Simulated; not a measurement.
# Se8Sn2Cd2Cu4, a composed functional: a self-consistent calculation at fixed positions

Program: an electronic-structure code (development build), plane waves with its own PAW datasets. The cell is a slab in vacuum. It was generated, and needn't be a real material.

## Input

Lengths are in Å, energies in eV and positions fractional. Keys for the starting density, mixing and convergence are left out.

```yaml
crystal:
  lattice:
    - [5.946762, 0.0, 0.0]
    - [0.028057, -5.968779, 0.0]
    - [0.0, 0.0, 27.09395412]
  atoms:
    - { symbol: Se, position: [0.08417, 0.434016, 0.31372313] }
    - { symbol: Se, position: [0.571195, 0.987988, 0.53350568] }
    - { symbol: Se, position: [0.037345, 0.987006, 0.44225483] }
    - { symbol: Se, position: [0.533707, 0.39144, 0.63211159] }
    - { symbol: Se, position: [0.549884, 0.935568, 0.3193606] }
    - { symbol: Se, position: [0.090403, 0.443258, 0.52535069] }
    - { symbol: Se, position: [0.55657, 0.480853, 0.43383847] }
    - { symbol: Se, position: [0.04642, 0.953628, 0.64988999] }
    - { symbol: Sn, position: [0.310565, 0.648598, 0.37550629] }
    - { symbol: Sn, position: [0.755715, 0.158019, 0.5938714] }
    - { symbol: Cd, position: [0.84085, 0.180648, 0.37062206] }
    - { symbol: Cd, position: [0.262627, 0.695118, 0.5877521] }
    - { symbol: Cu, position: [0.352488, 0.140954, 0.48284738] }
    - { symbol: Cu, position: [0.832155, 0.745572, 0.68514952] }
    - { symbol: Cu, position: [0.8103, 0.641886, 0.49864754] }
    - { symbol: Cu, position: [0.323369, 0.14925, 0.68627687] }
kpoints:
  mp_grid: { grid: [3, 3, 1], shift: [0.0, 0.5, 0.0] }
magnetization:
  spin_polarized: false
scf:
  occupations: { method: fermi_dirac }
  lower_state_search: "off"
hamiltonian:
  pseudopotentials: { kind: paw }
  xc: { exchange: { pbe: 0.72, slater: 0.28 }, correlation: pbe }
efield:
  axis: 3
  dipole_correction: true
basis:
  ecutwfc: 420
```

## Result

- Free energy: -98194.4251 eV per cell, -6137.1516 eV per atom (its zero depends on the PAW datasets)
- Energy extrapolated to zero smearing: -98194.3116 eV per cell
- Valence electrons: 272
- k-points at the start of the run: 5
- Spin: not polarised

Electrons near each atom are the smooth valence density's integral over a sphere (radii in Å: Se 1.40, Sn 1.40, Cd 1.40, Cu 1.40). The spheres may overlap, only waves up to 11 Å⁻¹ are summed, and the values aren't ionic charges.

| Atom | Electrons |
|---|---|
| Se 1 | 14.90 |
| Se 2 | 15.49 |
| Se 3 | 14.95 |
| Se 4 | 15.33 |
| Se 5 | 14.80 |
| Se 6 | 15.11 |
| Se 7 | 15.09 |
| Se 8 | 15.48 |
| Sn 9 | 12.24 |
| Sn 10 | 12.73 |
| Cd 11 | 18.75 |
| Cd 12 | 18.78 |
| Cu 13 | 18.74 |
| Cu 14 | 18.54 |
| Cu 15 | 18.53 |
| Cu 16 | 18.38 |

Long-wave Fourier components of the smooth valence density, as its integral over the cell times exp(-iG·r), in electrons:

| h k l | d, Å | Re | Im |
|---|---|---|---|
| 0 0 1 | 27.094 | -198 | 15.7 |
| 0 0 2 | 13.547 | 48.3 | -16.2 |
| 0 0 3 | 9.031 | 44.0 | 2.44 |
| 0 0 4 | 6.774 | -24.6 | 10.2 |
| 0 1 0 | 5.969 | 14.5 | -5.82 |
| 1 0 0 | 5.947 | -0.81 | -3.91 |
| 0 1 1 | 5.829 | -15.5 | 17.0 |
| 0 1 -1 | 5.829 | 2.84 | -7.78 |
| 1 0 1 | 5.808 | 7.35 | 0.87 |
| 1 0 -1 | 5.808 | -1.04 | 3.02 |
| 0 1 2 | 5.462 | 2.78 | -9.85 |
| 0 1 -2 | 5.462 | -20.6 | 7.45 |
| 1 0 2 | 5.445 | -13.8 | 4.39 |
| 1 0 -2 | 5.445 | -0.01 | -2.28 |

This state isn't known to be the ground state.
